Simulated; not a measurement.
# LaH2, PBEsol with spin-orbit coupling: a self-consistent calculation at fixed positions

Program: an electronic-structure code (development build), plane waves with its own PAW datasets. The cell is a known structure type with other elements put in, then strained and with its atoms displaced. It was generated, and needn't be a real material.

## Input

Lengths are in Å, energies in eV and positions fractional. Keys for the starting density, mixing and convergence are left out.

```yaml
crystal:
  lattice:
    - [0.088127, 2.695135, 2.714271]
    - [2.688536, 0.071089, 2.731309]
    - [2.708697, 2.732335, 0.050928]
  atoms:
    - { symbol: La, position: [0.030089, 0.014509, 0.992773] }
    - { symbol: H, position: [0.275083, 0.26649, 0.186312] }
    - { symbol: H, position: [0.695553, 0.813551, 0.692116] }
kpoints:
  mp_grid: { grid: [6, 6, 6], shift: [0.5, 0.5, 0.0] }
magnetization:
  noncollinear: true
  spin_orbit: true
scf:
  occupations: { method: fermi_dirac }
hamiltonian:
  pseudopotentials: { kind: paw_fr }
  xc: pbesol
basis:
  ecutwfc: 420
```

## Result

- Free energy: -6199.1747 eV per cell, -2066.3916 eV per atom (its zero depends on the PAW datasets)
- Energy extrapolated to zero smearing: -6199.1609 eV per cell
- Valence electrons: 13
- k-points at the start of the run: 108
- Spin: spinor wavefunctions, with every site's spin moment under 0.01 μB

Electrons near each atom are the smooth valence density's integral over a sphere (radii in Å: La 1.40, H 0.66). The spheres may overlap, only waves up to 11 Å⁻¹ are summed, and the values aren't ionic charges.

| Atom | Electrons |
|---|---|
| La 1 | 8.35 |
| H 2 | 0.70 |
| H 3 | 0.72 |

Long-wave Fourier components of the smooth valence density, as its integral over the cell times exp(-iG·r), in electrons:

| h k l | d, Å | Re | Im |
|---|---|---|---|
| 1 1 1 | 3.172 | 4.40 | -0.97 |
| 0 0 1 | 3.093 | 4.22 | 0.22 |
| 0 1 0 | 3.061 | 4.34 | -0.44 |
| 1 0 0 | 3.035 | 3.62 | -0.78 |
| 1 1 0 | 2.696 | 1.80 | -0.70 |
| 1 0 1 | 2.676 | 2.03 | -1.11 |
| 0 1 1 | 2.652 | 1.85 | -0.34 |
| 1 1 2 | 1.923 | 1.98 | 0.30 |
| 1 2 1 | 1.915 | 2.07 | -0.41 |
| 2 1 1 | 1.911 | 1.93 | -0.22 |
| 0 1 -1 | 1.888 | 1.84 | -0.68 |
| 1 0 -1 | 1.868 | 1.87 | -0.49 |
| 1 -1 0 | 1.847 | 1.76 | 0.18 |
| 2 2 1 | 1.645 | 0.28 | -0.22 |

This state isn't known to be the ground state.
